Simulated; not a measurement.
# Rh4O7Ag2, r2SCAN +U: a self-consistent calculation at fixed positions

Program: an electronic-structure code (development build), plane waves with its own PAW datasets. The cell is a crystal's, with a point defect. It was generated, and needn't be a real material.

## Input

Lengths are in Å, energies in eV and positions fractional. Keys for the starting density, mixing and convergence are left out.

```yaml
crystal:
  lattice:
    - [0.006426, 4.344024, 4.343619]
    - [4.383148, 0.051251, 4.298794]
    - [4.417766, 4.333816, 0.016634]
  atoms:
    - { symbol: Rh, position: [0.595797, 0.623751, 0.636294] }
    - { symbol: Rh, position: [0.155165, 0.616479, 0.607426] }
    - { symbol: Rh, position: [0.672759, 0.624044, 0.122091] }
    - { symbol: Rh, position: [0.58079, 0.181913, 0.645418] }
    - { symbol: O, position: [0.362324, 0.383786, 0.382058] }
    - { symbol: O, position: [0.364134, 0.398751, 0.838478] }
    - { symbol: O, position: [0.84689, 0.378636, 0.875062] }
    - { symbol: O, position: [0.887852, 0.380983, 0.387288] }
    - { symbol: O, position: [0.87883, 0.860292, 0.893658] }
    - { symbol: O, position: [0.37221, 0.887833, 0.341432] }
    - { symbol: O, position: [0.907294, 0.864204, 0.374614] }
    - { symbol: Ag, position: [0.985019, 0.002163, 0.014458] }
    - { symbol: Ag, position: [0.247304, 0.249545, 0.266086] }
kpoints:
  mp_grid: { grid: [4, 4, 4], shift: [0.0, 0.0, 0.0] }
magnetization:
  spin_polarized: false
scf:
  occupations: { method: tetrahedron }
  lower_state_search: "off"
hamiltonian:
  pseudopotentials: { kind: paw }
  xc: r2scan
  hubbard: { projectors: atomic, sites: [{ species: Rh, l: d, u_eff: 0.99 }] }
basis:
  ecutwfc: 500
```

## Result

- Free energy: -44826.3750 eV per cell, -3448.1827 eV per atom (its zero depends on the PAW datasets)
- Valence electrons: 148
- k-points at the start of the run: 36
- Spin: not polarised

Electrons near each atom are the smooth valence density's integral over a sphere (radii in Å: Rh 1.40, O 0.95, Ag 1.40). The spheres may overlap, only waves up to 11 Å⁻¹ are summed, and the values aren't ionic charges.

| Atom | Electrons |
|---|---|
| Rh 1 | 16.21 |
| Rh 2 | 16.53 |
| Rh 3 | 16.30 |
| Rh 4 | 16.50 |
| O 5 | 5.73 |
| O 6 | 5.88 |
| O 7 | 5.66 |
| O 8 | 5.71 |
| O 9 | 5.72 |
| O 10 | 5.73 |
| O 11 | 5.68 |
| Ag 12 | 19.01 |
| Ag 13 | 19.25 |

Eigenvalues of the Hubbard occupation matrices (for one spin):

- Rh 1 4d: 0.56 0.66 0.97 0.97 0.98
- Rh 2 4d: 0.59 0.60 0.92 0.97 0.99
- Rh 3 4d: 0.57 0.62 0.95 0.97 0.98
- Rh 4 4d: 0.56 0.72 0.94 0.96 0.97

Long-wave Fourier components of the smooth valence density, as its integral over the cell times exp(-iG·r), in electrons:

| h k l | d, Å | Re | Im |
|---|---|---|---|
| 1 1 1 | 5.041 | -12.1 | 6.14 |
| 1 0 0 | 5.031 | -1.48 | 3.67 |
| 0 0 1 | 5.014 | -8.26 | -0.43 |
| 0 1 0 | 4.962 | -13.6 | -2.35 |
| 0 1 1 | 4.397 | 9.87 | -6.63 |
| 1 0 1 | 4.313 | 6.35 | 6.24 |
| 1 1 0 | 4.312 | 2.00 | 6.72 |
| 1 1 2 | 3.094 | 20.5 | -3.05 |
| 1 0 -1 | 3.089 | 29.6 | 20.1 |
| 2 1 1 | 3.071 | 28.4 | -2.87 |
| 1 2 1 | 3.069 | 22.2 | -1.59 |
| 1 -1 0 | 3.064 | 31.4 | -4.99 |
| 0 1 -1 | 3.028 | 21.3 | 8.89 |
| 0 1 2 | 2.650 | 24.5 | 24.7 |

This state isn't known to be the ground state.
